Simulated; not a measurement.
# Ca4Ga4Pt4, PBE: a self-consistent calculation at fixed positions

Program: an electronic-structure code (development build), plane waves with its own PAW datasets. The cell is strained, with displaced atoms. It was generated, and needn't be a real material.

## Input

Lengths are in Å, energies in eV and positions fractional. Keys for the starting density, mixing and convergence are left out.

```yaml
crystal:
  lattice:
    - [6.912385, 0.034481, -0.00673]
    - [0.021258, 4.350308, -0.018459]
    - [-0.007115, -0.031655, 7.439052]
  atoms:
    - { symbol: Ca, position: [0.016248, 0.250396, 0.688871] }
    - { symbol: Ca, position: [0.483143, 0.727832, 0.175555] }
    - { symbol: Ca, position: [0.521307, 0.251217, 0.802822] }
    - { symbol: Ca, position: [0.988429, 0.758993, 0.297145] }
    - { symbol: Ga, position: [0.165607, 0.226677, 0.061745] }
    - { symbol: Ga, position: [0.345478, 0.753105, 0.576281] }
    - { symbol: Ga, position: [0.649889, 0.241042, 0.427282] }
    - { symbol: Ga, position: [0.838012, 0.732098, 0.929846] }
    - { symbol: Pt, position: [0.291382, 0.266131, 0.397489] }
    - { symbol: Pt, position: [0.185559, 0.77524, 0.908111] }
    - { symbol: Pt, position: [0.785693, 0.236875, 0.075229] }
    - { symbol: Pt, position: [0.713083, 0.735217, 0.591006] }
kpoints:
  mp_grid: { grid: [3, 4, 3], shift: [0.5, 0.0, 0.0] }
magnetization:
  spin_polarized: false
scf:
  occupations: { method: fermi_dirac, width: 0.0886 }
  lower_state_search: "off"
hamiltonian:
  pseudopotentials: { kind: paw }
  xc: pbe
basis:
  ecutwfc: 420
```

## Result

- Free energy: -72501.1006 eV per cell, -6041.7584 eV per atom (its zero depends on the PAW datasets)
- Energy extrapolated to zero smearing: -72501.0083 eV per cell
- Valence electrons: 164
- k-points at the start of the run: 19
- Spin: not polarised

Electrons near each atom are the smooth valence density's integral over a sphere (radii in Å: Ca 1.40, Ga 1.40, Pt 1.40). The spheres may overlap, only waves up to 11 Å⁻¹ are summed, and the values aren't ionic charges.

| Atom | Electrons |
|---|---|
| Ca 1 | 8.63 |
| Ca 2 | 8.63 |
| Ca 3 | 8.65 |
| Ca 4 | 8.59 |
| Ga 5 | 12.48 |
| Ga 6 | 12.25 |
| Ga 7 | 12.30 |
| Ga 8 | 12.50 |
| Pt 9 | 17.16 |
| Pt 10 | 17.25 |
| Pt 11 | 17.18 |
| Pt 12 | 17.17 |

Long-wave Fourier components of the smooth valence density, as the integral over the cell of the density times exp(-iG·r), in electrons:

| h k l | d, Å | Re | Im |
|---|---|---|---|
| 0 0 1 | 7.439 | 2.98 | 1.56 |
| 1 0 0 | 6.912 | 0.71 | 0.68 |
| 1 0 -1 | 5.068 | 27.1 | -1.24 |
| 1 0 1 | 5.059 | 22.4 | 2.53 |
| 0 1 0 | 4.350 | 1.15 | -0.15 |
| 0 1 -1 | 3.769 | 24.0 | -0.02 |
| 0 1 1 | 3.741 | -16.2 | -0.06 |
| 0 0 2 | 3.719 | 27.8 | 0.26 |
| 1 1 0 | 3.698 | 1.73 | 0.43 |
| 1 -1 0 | 3.665 | 3.53 | -5.56 |
| 2 0 0 | 3.456 | -32.3 | -3.68 |
| 1 1 -1 | 3.322 | 7.43 | -1.79 |
| 1 1 1 | 3.301 | 15.2 | -1.85 |
| 1 -1 1 | 3.296 | -6.92 | -6.17 |

This state isn't known to be the ground state.
